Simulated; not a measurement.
# Ba2Ti2O6, r2SCAN +U: a self-consistent calculation at fixed positions

Program: an electronic-structure code (development build), plane waves with its own PAW datasets. The cell matches entry 9014668 of the Crystallography Open Database, at 1.036 times its volume per atom.

## Input

Lengths are in Å, energies in eV and positions fractional. Keys for the starting density, mixing and convergence are left out.

```yaml
crystal:
  lattice:
    - [4.04673254, 4.04673254, 0.0]
    - [0.0, 4.04673254, 4.07041303]
    - [4.04673254, 0.0, 4.07041303]
  atoms:
    - { symbol: Ba, position: [0.0, 0.0, 0.0] }
    - { symbol: Ba, position: [0.5, 0.5, 0.5] }
    - { symbol: Ti, position: [0.24895, 0.25105, 0.25105] }
    - { symbol: Ti, position: [0.74895, 0.75105, 0.75105] }
    - { symbol: O, position: [0.00765, 0.49235, 0.49235] }
    - { symbol: O, position: [0.50765, 0.99235, 0.99235] }
    - { symbol: O, position: [0.4935, 0.5065, 0.0065] }
    - { symbol: O, position: [0.9935, 0.0065, 0.5065] }
    - { symbol: O, position: [0.4935, 0.0065, 0.5065] }
    - { symbol: O, position: [0.9935, 0.5065, 0.0065] }
kpoints:
  mp_grid: { grid: [4, 4, 4], shift: [0.0, 0.5, 0.5] }
magnetization:
  spin_polarized: true
scf:
  occupations: { method: fermi_dirac }
hamiltonian:
  pseudopotentials: { kind: paw }
  xc: r2scan
  hubbard:
    projectors: all-electron-ortho-atomic
    sites:
      - { species: Ti, l: d, u_eff: 6.03 }
      - { species: O, l: p, u_eff: 2.08 }
basis:
  ecutwfc: 500
```

## Result

- Free energy: -20353.2822 eV per cell, -2035.3282 eV per atom (its zero depends on the PAW datasets)
- Energy extrapolated to zero smearing: -20353.2822 eV per cell
- Valence electrons: 80
- k-points at the start of the run: 11
- Spin: collinear, with every site's spin moment under 0.01 μB

Electrons near each atom are the smooth valence density's integral over a sphere (radii in Å: Ba 1.40, Ti 1.40, O 0.95). The spheres may overlap, only waves up to 11 Å⁻¹ are summed, and the values aren't ionic charges.

| Atom | Electrons |
|---|---|
| Ba 1 | 7.40 |
| Ba 2 | 7.40 |
| Ti 3 | 11.23 |
| Ti 4 | 11.23 |
| O 5 | 5.78 |
| O 6 | 5.78 |
| O 7 | 5.78 |
| O 8 | 5.78 |
| O 9 | 5.78 |
| O 10 | 5.78 |

Long-wave Fourier components of the smooth valence density, as its integral over the cell times exp(-iG·r), in electrons:

| h k l | d, Å | Re | Im |
|---|---|---|---|
| 0 1 1 | 4.070 | -16.8 | 3.01 |
| 1 0 1 | 4.047 | -16.8 | 0.00 |
| 1 1 0 | 4.047 | -16.8 | 0.00 |
| 1 0 -1 | 2.870 | 10.8 | 1.07 |
| 1 1 2 | 2.870 | 10.8 | -1.07 |
| 1 2 1 | 2.870 | 10.8 | -1.07 |
| 1 -1 0 | 2.870 | 10.8 | 1.07 |
| 0 1 -1 | 2.861 | 10.7 | 0.00 |
| 2 1 1 | 2.861 | 10.7 | 0.00 |
| 2 0 0 | 2.341 | 14.9 | 0.34 |
| 2 2 2 | 2.341 | 14.9 | -0.34 |
| 0 0 2 | 2.341 | 14.9 | -0.34 |
| 0 2 0 | 2.341 | 14.9 | -0.34 |
| 0 2 2 | 2.035 | 30.3 | -1.07 |

This state isn't known to be the ground state.
